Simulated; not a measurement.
# Ti4O12Sr4, PBE +U: a self-consistent calculation at fixed positions

Program: an electronic-structure code (development build), plane waves with its own PAW datasets. The cell is a crystal's, with a point defect. It was generated, and needn't be a real material.

## Input

Lengths are in Å, energies in eV and positions fractional. Keys for the starting density, mixing and convergence are left out.

```yaml
crystal:
  lattice:
    - [3.91366527, 3.91366527, 0.0]
    - [-3.91366527, 3.91366527, 0.0]
    - [0.0, 0.0, 7.82733053]
  atoms:
    - { symbol: Ti, position: [0.0, 0.0, 0.0] }
    - { symbol: Ti, position: [0.0, 0.0, 0.5] }
    - { symbol: Ti, position: [0.5, 0.5, 0.0] }
    - { symbol: Ti, position: [0.5, 0.5, 0.5] }
    - { symbol: O, position: [0.264693527, 0.735306473, 0.0] }
    - { symbol: O, position: [0.25, 0.75, 0.5] }
    - { symbol: O, position: [0.735306473, 0.264693527, 0.0] }
    - { symbol: O, position: [0.75, 0.25, 0.5] }
    - { symbol: O, position: [0.264693527, 0.264693527, 0.0] }
    - { symbol: O, position: [0.25, 0.25, 0.5] }
    - { symbol: O, position: [0.735306473, 0.735306473, 0.0] }
    - { symbol: O, position: [0.75, 0.75, 0.5] }
    - { symbol: O, position: [0.0, 0.0, 0.264693527] }
    - { symbol: O, position: [0.0, 0.0, 0.735306473] }
    - { symbol: O, position: [0.5, 0.5, 0.25] }
    - { symbol: O, position: [0.5, 0.5, 0.75] }
    - { symbol: Sr, position: [0.5, 0.0, 0.25] }
    - { symbol: Sr, position: [0.5, 0.0, 0.75] }
    - { symbol: Sr, position: [0.0, 0.5, 0.25] }
    - { symbol: Sr, position: [0.0, 0.5, 0.75] }
kpoints:
  mp_grid: { grid: [3, 3, 3], shift: [0.0, 0.0, 0.5] }
magnetization:
  spin_polarized: true
  initial_magnetization: 1.0
scf:
  occupations: { method: fermi_dirac, width: 0.0233 }
hamiltonian:
  pseudopotentials: { kind: paw }
  xc: pbe
  hubbard:
    projectors: all-electron-ortho-atomic
    sites: [{ species: Ti, l: d, u_eff: 5.98 }]
basis:
  ecutwfc: 420
total_charge: -1
```

## Result

- Free energy: -30984.4894 eV per cell, -1549.2245 eV per atom (its zero depends on the PAW datasets)
- Energy extrapolated to zero smearing: -30984.4894 eV per cell
- Valence electrons: 161
- k-points at the start of the run: 14 (the crystal's symmetry wasn't imposed)
- Spin: collinear
- Total spin moment of the cell: about -1.0 μB

Electrons near each atom are the smooth valence density's integral over a sphere (radii in Å: Ti 1.40, O 0.95, Sr 1.40). The spheres may overlap, only waves up to 11 Å⁻¹ are summed, and the values aren't ionic charges. The spin moments are the program's own, from other spheres that don't overlap.

| Atom | Electrons | Spin moment, μB |
|---|---|---|
| Ti 1 | 11.31 | -0.72 |
| Ti 2 | 12.39 | -0.01 |
| Ti 3 | 12.82 | -0.01 |
| Ti 4 | 11.95 | -0.01 |
| O 5 | 5.81 | 0.01 |
| O 6 | 5.79 | 0.00 |
| O 7 | 5.81 | 0.01 |
| O 8 | 5.79 | 0.00 |
| O 9 | 5.81 | 0.01 |
| O 10 | 5.79 | 0.00 |
| O 11 | 5.81 | 0.01 |
| O 12 | 5.79 | 0.00 |
| O 13 | 5.80 | 0.00 |
| O 14 | 5.80 | 0.00 |
| O 15 | 5.79 | 0.00 |
| O 16 | 5.79 | 0.00 |
| Sr 17 | 8.09 | 0.00 |
| Sr 18 | 8.09 | 0.00 |
| Sr 19 | 8.09 | 0.00 |
| Sr 20 | 8.09 | 0.00 |

Long-wave Fourier components of the smooth valence density, as its integral over the cell times exp(-iG·r), in electrons:

| h k l | d, Å | Re | Im |
|---|---|---|---|
| 0 0 1 | 7.827 | -0.98 | 0.00 |
| 0 1 0 | 5.535 | -2.05 | 0.00 |
| 1 0 0 | 5.535 | -2.02 | 0.00 |
| 0 1 1 | 4.519 | -2.98 | 0.00 |
| 0 1 -1 | 4.519 | -2.98 | 0.00 |
| 1 0 1 | 4.519 | -2.95 | 0.00 |
| 1 0 -1 | 4.519 | -2.95 | 0.00 |
| 1 1 0 | 3.914 | 30.6 | 0.00 |
| 1 -1 0 | 3.914 | 30.6 | 0.00 |
| 0 0 2 | 3.914 | 30.6 | 0.00 |
| 1 1 1 | 3.501 | -0.64 | 0.00 |
| 1 1 -1 | 3.501 | -0.64 | 0.00 |
| 1 -1 1 | 3.501 | -0.64 | 0.00 |
| 1 -1 -1 | 3.501 | -0.64 | 0.00 |

This state isn't known to be the ground state.
